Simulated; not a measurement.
# Si2H2NdCaMg2As2, r2SCAN: a self-consistent calculation at fixed positions

Program: an electronic-structure code (development build), plane waves with its own PAW datasets. The cell is a stack of two films. It was generated, and needn't be a real material.

## Input

Lengths are in Å, energies in eV and positions fractional. Keys for the starting density, mixing and convergence are left out.

```yaml
crystal:
  lattice:
    - [3.967612, -0.014069, -0.008179]
    - [1.999678, -4.479084, 0.069545]
    - [-0.022699, -0.181133, 11.064658]
  atoms:
    - { symbol: Si, position: [0.069384, 0.195458, 0.31054] }
    - { symbol: Si, position: [0.327497, 0.564206, 0.005848] }
    - { symbol: H, position: [0.492774, 0.456334, 0.260164] }
    - { symbol: H, position: [0.077807, 0.319975, 0.113212] }
    - { symbol: Nd, position: [0.732596, 0.858462, 0.167733] }
    - { symbol: Ca, position: [0.556969, 0.315679, 0.48857] }
    - { symbol: Mg, position: [0.033246, 0.645547, 0.821979] }
    - { symbol: Mg, position: [0.398312, 0.928146, 0.657746] }
    - { symbol: As, position: [0.968963, 0.653957, 0.607159] }
    - { symbol: As, position: [0.286237, 0.935324, 0.87627] }
kpoints:
  mp_grid: { grid: [5, 4, 2], shift: [0.0, 0.0, 0.5] }
magnetization:
  spin_polarized: false
scf:
  occupations: { method: fermi_dirac }
  lower_state_search: standard
hamiltonian:
  pseudopotentials: { kind: paw }
  xc: r2scan
basis:
  ecutwfc: 500
```

## Result

- Free energy: -24054.5253 eV per cell, -2405.4525 eV per atom (its zero depends on the PAW datasets)
- Energy extrapolated to zero smearing: -24054.3299 eV per cell
- Valence electrons: 84
- k-points at the start of the run: 20
- Spin: not polarised

Electrons near each atom are the smooth valence density's integral over a sphere (radii in Å: Si 1.40, H 0.66, Nd 1.40, Ca 1.40, Mg 1.40, As 1.40). The spheres may overlap, only waves up to 11 Å⁻¹ are summed, and the values aren't ionic charges.

| Atom | Electrons |
|---|---|
| Si 1 | 3.14 |
| Si 2 | 3.41 |
| H 3 | 0.54 |
| H 4 | 0.56 |
| Nd 5 | 11.50 |
| Ca 6 | 8.58 |
| Mg 7 | 9.61 |
| Mg 8 | 9.37 |
| As 9 | 14.49 |
| As 10 | 14.45 |

Long-wave Fourier components of the smooth valence density, as its integral over the cell times exp(-iG·r), in electrons:

| h k l | d, Å | Re | Im |
|---|---|---|---|
| 0 0 1 | 11.060 | -2.02 | 18.7 |
| 0 0 2 | 5.530 | -3.28 | -7.86 |
| 0 1 0 | 4.470 | 7.20 | 23.9 |
| 0 1 1 | 4.193 | -4.83 | 8.18 |
| 0 1 -1 | 4.098 | 25.5 | 6.44 |
| 0 0 3 | 3.687 | -14.3 | 17.6 |
| 1 1 0 | 3.636 | -13.9 | 5.06 |
| 1 0 0 | 3.617 | 3.84 | -7.34 |
| 0 1 2 | 3.534 | 2.06 | -7.21 |
| 1 1 1 | 3.464 | 6.05 | -12.8 |
| 1 0 -1 | 3.455 | -16.2 | -14.2 |
| 1 1 -1 | 3.445 | -3.32 | -4.09 |
| 0 1 -2 | 3.422 | -16.6 | -12.7 |
| 1 0 1 | 3.420 | 18.0 | -0.56 |

This state isn't known to be the ground state.
